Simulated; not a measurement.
# N8, PBE: a self-consistent calculation at fixed positions

Program: an electronic-structure code (development build), plane waves with its own PAW datasets. The cell is strained, with displaced atoms. It was generated, and needn't be a real material.

## Input

Lengths are in Å, energies in eV and positions fractional. Keys for the starting density, mixing and convergence are left out.

```yaml
crystal:
  lattice:
    - [5.59840765, 0.04695685, 0.05263329]
    - [0.04695685, 5.6566651, 0.00468437]
    - [0.05263329, 0.00468437, 5.70991692]
  atoms:
    - { symbol: "N", position: [0.04605646, 0.03883465, 0.06294184] }
    - { symbol: "N", position: [0.45991742, 0.94054864, 0.54701533] }
    - { symbol: "N", position: [0.55751518, 0.44063665, 0.94492587] }
    - { symbol: "N", position: [0.95167743, 0.56876762, 0.4423173] }
    - { symbol: "N", position: [0.95323076, 0.93918728, 0.95003496] }
    - { symbol: "N", position: [0.55544123, 0.04045507, 0.43338056] }
    - { symbol: "N", position: [0.4443912, 0.55200958, 0.05838283] }
    - { symbol: "N", position: [0.06669463, 0.44952002, 0.5476105] }
kpoints:
  mp_grid: { grid: [3, 3, 3], shift: [0.5, 0.5, 0.0] }
magnetization:
  spin_polarized: false
scf:
  occupations: { method: fermi_dirac }
  lower_state_search: "off"
hamiltonian:
  pseudopotentials: { kind: paw }
  xc: pbe
basis:
  ecutwfc: 420
```

## Result

- Free energy: -3070.7269 eV per cell, -383.8409 eV per atom (its zero depends on the PAW datasets)
- Energy extrapolated to zero smearing: -3070.7269 eV per cell
- Valence electrons: 40
- k-points at the start of the run: 14
- Spin: not polarised

Electrons near each atom are the smooth valence density's integral over a sphere (radii in Å: N 1.02). The spheres may overlap, only waves up to 11 Å⁻¹ are summed, and the values aren't ionic charges.

| Atom | Electrons |
|---|---|
| N 1 | 5.88 |
| N 2 | 5.89 |
| N 3 | 5.56 |
| N 4 | 5.49 |
| N 5 | 5.88 |
| N 6 | 5.89 |
| N 7 | 5.56 |
| N 8 | 5.49 |

Long-wave Fourier components of the smooth valence density, as its integral over the cell times exp(-iG·r), in electrons:

| h k l | d, Å | Re | Im |
|---|---|---|---|
| 0 0 1 | 5.709 | -0.06 | -1.19 |
| 0 1 0 | 5.656 | 0.32 | 1.35 |
| 1 0 1 | 4.035 | 0.27 | 0.15 |
| 0 1 1 | 4.021 | 0.20 | -1.05 |
| 0 1 -1 | 4.015 | -0.21 | 0.09 |
| 1 1 0 | 4.012 | 0.09 | 1.41 |
| 1 0 -1 | 3.960 | 0.31 | 0.34 |
| 1 -1 0 | 3.946 | 0.19 | 0.15 |
| 1 1 1 | 3.305 | 23.7 | 0.10 |
| 1 -1 1 | 3.264 | 22.7 | -1.16 |
| 1 1 -1 | 3.261 | 23.3 | -0.20 |
| 1 -1 -1 | 3.228 | 22.2 | -1.52 |
| 0 0 2 | 2.855 | 18.7 | 0.40 |
| 0 2 0 | 2.828 | 18.9 | 0.98 |

This state isn't known to be the ground state.
